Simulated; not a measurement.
# N6FeC6Au3, r2SCAN: a self-consistent calculation at fixed positions

Program: an electronic-structure code (development build), plane waves with its own PAW datasets. The cell is a known structure type with other elements put in, at an estimated volume. It was generated, and needn't be a real material.

## Input

Lengths are in Å, energies in eV and positions fractional. Keys for the starting density, mixing and convergence are left out.

```yaml
crystal:
  lattice:
    - [6.731604, 0.0, 0.0]
    - [-3.365802, 5.829744, 0.0]
    - [0.0, 0.0, 7.535725]
  atoms:
    - { symbol: "N", position: [0.34271, 0.0, 0.26911] }
    - { symbol: "N", position: [0.0, 0.34271, 0.26911] }
    - { symbol: "N", position: [0.65729, 0.65729, 0.26911] }
    - { symbol: "N", position: [0.0, 0.65729, 0.73089] }
    - { symbol: "N", position: [0.65729, 0.0, 0.73089] }
    - { symbol: "N", position: [0.34271, 0.34271, 0.73089] }
    - { symbol: Fe, position: [0.0, 0.0, 0.0] }
    - { symbol: C, position: [0.22468, 0.0, 0.15765] }
    - { symbol: C, position: [0.0, 0.22468, 0.15765] }
    - { symbol: C, position: [0.77532, 0.77532, 0.15765] }
    - { symbol: C, position: [0.0, 0.77532, 0.84235] }
    - { symbol: C, position: [0.77532, 0.0, 0.84235] }
    - { symbol: C, position: [0.22468, 0.22468, 0.84235] }
    - { symbol: Au, position: [0.5, 0.0, 0.5] }
    - { symbol: Au, position: [0.0, 0.5, 0.5] }
    - { symbol: Au, position: [0.5, 0.5, 0.5] }
kpoints:
  mp_grid: { grid: [3, 3, 3], shift: [0.0, 0.0, 0.0] }
magnetization:
  spin_polarized: false
scf:
  occupations: { method: methfessel_paxton, width: 0.0899 }
  lower_state_search: "off"
hamiltonian:
  pseudopotentials: { kind: paw }
  xc: r2scan
basis:
  ecutwfc: 500
```

## Result

- Free energy: -47787.6312 eV per cell, -2986.7270 eV per atom (its zero depends on the PAW datasets)
- Energy extrapolated to zero smearing: -47787.6288 eV per cell
- Valence electrons: 127
- k-points at the start of the run: 7
- Spin: not polarised

Electrons near each atom are the smooth valence density's integral over a sphere (radii in Å: N 1.02, Fe 1.40, C 1.06, Au 1.40). The spheres may overlap, only waves up to 11 Å⁻¹ are summed, and the values aren't ionic charges.

| Atom | Electrons |
|---|---|
| N 1 | 5.41 |
| N 2 | 5.41 |
| N 3 | 5.41 |
| N 4 | 5.41 |
| N 5 | 5.41 |
| N 6 | 5.41 |
| Fe 7 | 17.20 |
| C 8 | 4.63 |
| C 9 | 4.63 |
| C 10 | 4.63 |
| C 11 | 4.63 |
| C 12 | 4.63 |
| C 13 | 4.63 |
| Au 14 | 17.84 |
| Au 15 | 17.84 |
| Au 16 | 17.84 |

Long-wave Fourier components of the smooth valence density, as its integral over the cell times exp(-iG·r), in electrons:

| h k l | d, Å | Re | Im |
|---|---|---|---|
| 0 0 1 | 7.536 | -28.6 | 0.00 |
| 1 0 0 | 5.830 | 6.00 | 0.00 |
| 0 1 0 | 5.830 | 6.00 | 0.00 |
| 1 -1 0 | 5.830 | 6.00 | 0.00 |
| 0 1 1 | 4.611 | 33.4 | 0.00 |
| 0 1 -1 | 4.611 | 33.4 | 0.00 |
| 1 0 1 | 4.611 | 33.4 | 0.00 |
| 1 0 -1 | 4.611 | 33.4 | 0.00 |
| 1 -1 1 | 4.611 | 33.4 | 0.00 |
| 1 -1 -1 | 4.611 | 33.4 | 0.00 |
| 0 0 2 | 3.768 | 25.0 | 0.00 |
| 1 1 0 | 3.366 | -14.5 | 0.00 |
| 1 -2 0 | 3.366 | -14.5 | 0.00 |
| 2 -1 0 | 3.366 | -14.5 | 0.00 |

This state isn't known to be the ground state.
